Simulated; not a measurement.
# Ba2Pt2Ge6, revPBE: a self-consistent calculation at fixed positions

Program: an electronic-structure code (development build), plane waves with its own PAW datasets. The cell is strained, with displaced atoms. It was generated, and needn't be a real material.

## Input

Lengths are in Å, energies in eV and positions fractional. Keys for the starting density, mixing and convergence are left out.

```yaml
crystal:
  lattice:
    - [-2.331855, 2.513849, 5.307035]
    - [4.688971, -0.020528, 0.020418]
    - [2.290799, 6.926233, -5.050962]
  atoms:
    - { symbol: Ba, position: [0.02566, 0.012297, 0.006395] }
    - { symbol: Ba, position: [0.510855, 0.027726, 0.491172] }
    - { symbol: Pt, position: [0.497719, 0.650917, 0.194885] }
    - { symbol: Pt, position: [0.972188, 0.658104, 0.67172] }
    - { symbol: Ge, position: [0.100789, 0.410043, 0.292506] }
    - { symbol: Ge, position: [0.603219, 0.394606, 0.814234] }
    - { symbol: Ge, position: [0.157032, 0.237492, 0.63612] }
    - { symbol: Ge, position: [0.622511, 0.24993, 0.119056] }
    - { symbol: Ge, position: [0.372824, 0.743104, 0.853674] }
    - { symbol: Ge, position: [0.903064, 0.770923, 0.382673] }
kpoints:
  mp_grid: { grid: [3, 4, 2], shift: [0.5, 0.0, 0.0] }
magnetization:
  spin_polarized: false
scf:
  occupations: { method: fermi_dirac }
  lower_state_search: "off"
hamiltonian:
  pseudopotentials: { kind: paw }
  xc: revpbe
basis:
  ecutwfc: 420
```

## Result

- Free energy: -62778.6811 eV per cell, -6277.8681 eV per atom (its zero depends on the PAW datasets)
- Energy extrapolated to zero smearing: -62778.6250 eV per cell
- Valence electrons: 140
- k-points at the start of the run: 14
- Spin: not polarised

Electrons near each atom are the smooth valence density's integral over a sphere (radii in Å: Ba 1.40, Pt 1.40, Ge 1.40). The spheres may overlap, only waves up to 11 Å⁻¹ are summed, and the values aren't ionic charges.

| Atom | Electrons |
|---|---|
| Ba 1 | 7.38 |
| Ba 2 | 7.40 |
| Pt 3 | 17.01 |
| Pt 4 | 17.07 |
| Ge 5 | 12.81 |
| Ge 6 | 12.88 |
| Ge 7 | 12.85 |
| Ge 8 | 12.88 |
| Ge 9 | 12.82 |
| Ge 10 | 12.92 |

Long-wave Fourier components of the smooth valence density, as its integral over the cell times exp(-iG·r), in electrons:

| h k l | d, Å | Re | Im |
|---|---|---|---|
| 0 0 1 | 8.431 | -1.30 | 0.19 |
| 1 0 0 | 5.771 | -0.76 | -1.53 |
| 1 0 -1 | 5.247 | -37.2 | -2.41 |
| 1 0 1 | 4.391 | -19.7 | 10.2 |
| 0 1 0 | 4.295 | -21.4 | 8.45 |
| 1 -1 -1 | 4.266 | -24.5 | 8.57 |
| 0 0 2 | 4.216 | -27.6 | -6.57 |
| 1 -1 0 | 4.144 | 3.17 | -5.52 |
| 0 1 1 | 4.128 | -1.83 | -3.86 |
| 1 0 -2 | 3.760 | 2.63 | 5.55 |
| 0 1 -1 | 3.584 | -2.15 | -5.03 |
| 1 -1 -2 | 3.540 | 2.19 | -4.80 |
| 1 -1 1 | 3.340 | 11.5 | 0.60 |
| 0 1 2 | 3.309 | 11.5 | -6.12 |

This state isn't known to be the ground state.
